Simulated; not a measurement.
# GeSi, r2SCAN: a self-consistent calculation at fixed positions

Program: an electronic-structure code (development build), plane waves with its own PAW datasets. The cell is a known structure type with other elements put in, at an estimated volume. It was generated, and needn't be a real material.

## Input

Lengths are in Å, energies in eV and positions fractional. Keys for the starting density, mixing and convergence are left out.

```yaml
crystal:
  lattice:
    - [0.0, 2.61745, 2.61745]
    - [2.61745, 0.0, 2.61745]
    - [2.61745, 2.61745, 0.0]
  atoms:
    - { symbol: Ge, position: [0.0, 0.0, 0.0] }
    - { symbol: Si, position: [0.5, 0.5, 0.5] }
kpoints:
  mp_grid: { grid: [6, 6, 6], shift: [0.0, 0.0, 0.0] }
magnetization:
  spin_polarized: false
scf:
  occupations: { method: fermi_dirac }
  lower_state_search: "off"
hamiltonian:
  pseudopotentials: { kind: paw }
  xc: r2scan
basis:
  ecutwfc: 500
```

## Result

- Free energy: -4941.0386 eV per cell, -2470.5193 eV per atom (its zero depends on the PAW datasets)
- Energy extrapolated to zero smearing: -4941.0201 eV per cell
- Valence electrons: 18
- k-points at the start of the run: 16
- Spin: not polarised

Electrons near each atom are the smooth valence density's integral over a sphere (radii in Å: Ge 1.40, Si 1.40). The spheres may overlap, only waves up to 11 Å⁻¹ are summed, and the values aren't ionic charges.

| Atom | Electrons |
|---|---|
| Ge 1 | 13.04 |
| Si 2 | 3.15 |

Long-wave Fourier components of the smooth valence density, as the integral over the cell of the density times exp(-iG·r), in electrons:

| h k l | d, Å | Re | Im |
|---|---|---|---|
| 0 0 1 | 3.022 | 8.65 | 0.00 |
| 0 1 0 | 3.022 | 8.65 | 0.00 |
| 1 0 0 | 3.022 | 8.65 | 0.00 |
| 1 1 1 | 3.022 | 8.65 | 0.00 |
| 0 1 1 | 2.617 | 9.48 | 0.00 |
| 1 0 1 | 2.617 | 9.48 | 0.00 |
| 1 1 0 | 2.617 | 9.48 | 0.00 |
| 0 1 -1 | 1.851 | 6.71 | 0.00 |
| 1 0 -1 | 1.851 | 6.71 | 0.00 |
| 1 1 2 | 1.851 | 6.71 | 0.00 |
| 1 2 1 | 1.851 | 6.71 | 0.00 |
| 1 -1 0 | 1.851 | 6.71 | 0.00 |
| 2 1 1 | 1.851 | 6.71 | 0.00 |
| 0 1 2 | 1.578 | 6.09 | 0.00 |

This state isn't known to be the ground state.
